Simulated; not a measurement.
# Cu2F4, PBE: a self-consistent calculation at fixed positions

Program: an electronic-structure code (development build), plane waves with its own PAW datasets. The cell matches entry 9009094 of the Crystallography Open Database, at 0.982 times its volume per atom.

## Input

Lengths are in Å, energies in eV and positions fractional. Keys for the starting density, mixing and convergence are left out.

```yaml
crystal:
  lattice:
    - [4.56281291, 0.0, 0.0]
    - [0.0, 4.51310907, 0.0]
    - [-0.38333593, 0.0, 3.27799836]
  atoms:
    - { symbol: Cu, position: [0.0, 0.0, 0.0], spin: 1.0 }
    - { symbol: Cu, position: [0.5, 0.5, 0.5], spin: -1.0 }
    - { symbol: F, position: [0.3, 0.3, 0.044], spin: 0.0 }
    - { symbol: F, position: [0.2, 0.8, 0.456], spin: 0.0 }
    - { symbol: F, position: [0.7, 0.7, 0.956], spin: 0.0 }
    - { symbol: F, position: [0.8, 0.2, 0.544], spin: 0.0 }
kpoints:
  mp_grid: { grid: [4, 4, 6], shift: [0.0, 0.5, 0.5] }
magnetization:
  spin_polarized: true
scf:
  occupations: { method: gaussian, width: 0.1748 }
hamiltonian:
  pseudopotentials: { kind: paw }
  xc: pbe
basis:
  ecutwfc: 420
```

## Result

- Free energy: -16481.6405 eV per cell, -2746.9401 eV per atom (its zero depends on the PAW datasets)
- Energy extrapolated to zero smearing: -16481.6381 eV per cell
- Valence electrons: 66
- k-points at the start of the run: 48
- Spin: collinear
- Total spin moment of the cell: about 0.0 μB

Electrons near each atom are the smooth valence density's integral over a sphere (radii in Å: Cu 1.40, F 0.96). The spheres may overlap, only waves up to 11 Å⁻¹ are summed, and the values aren't ionic charges. The spin moments are the program's own, from other spheres that don't overlap.

| Atom | Electrons | Spin moment, μB |
|---|---|---|
| Cu 1 | 18.97 | 0.62 |
| Cu 2 | 18.97 | -0.62 |
| F 3 | 6.72 | 0.00 |
| F 4 | 6.72 | 0.00 |
| F 5 | 6.72 | 0.00 |
| F 6 | 6.72 | 0.00 |

Long-wave Fourier components of the smooth valence density, as its integral over the cell times exp(-iG·r), in electrons:

| h k l | d, Å | Re | Im |
|---|---|---|---|
| 1 1 0 | 3.198 | 31.6 | 0.00 |
| 1 -1 0 | 3.198 | 31.6 | 0.00 |
| 1 0 -1 | 2.816 | 27.1 | 0.00 |
| 0 1 1 | 2.652 | 21.2 | 0.00 |
| 0 1 -1 | 2.652 | 21.2 | 0.00 |
| 1 0 1 | 2.521 | 15.6 | 0.00 |
| 1 1 -1 | 2.389 | -17.8 | 0.00 |
| 1 -1 -1 | 2.389 | 17.8 | 0.00 |
| 2 0 0 | 2.266 | 10.4 | 0.00 |
| 0 2 0 | 2.257 | 10.4 | 0.00 |
| 1 1 1 | 2.201 | -13.9 | 0.00 |
| 1 -1 1 | 2.201 | 13.9 | 0.00 |
| 2 1 0 | 2.025 | 9.10 | 0.00 |
| 2 -1 0 | 2.025 | -9.10 | 0.00 |

This state isn't known to be the ground state.
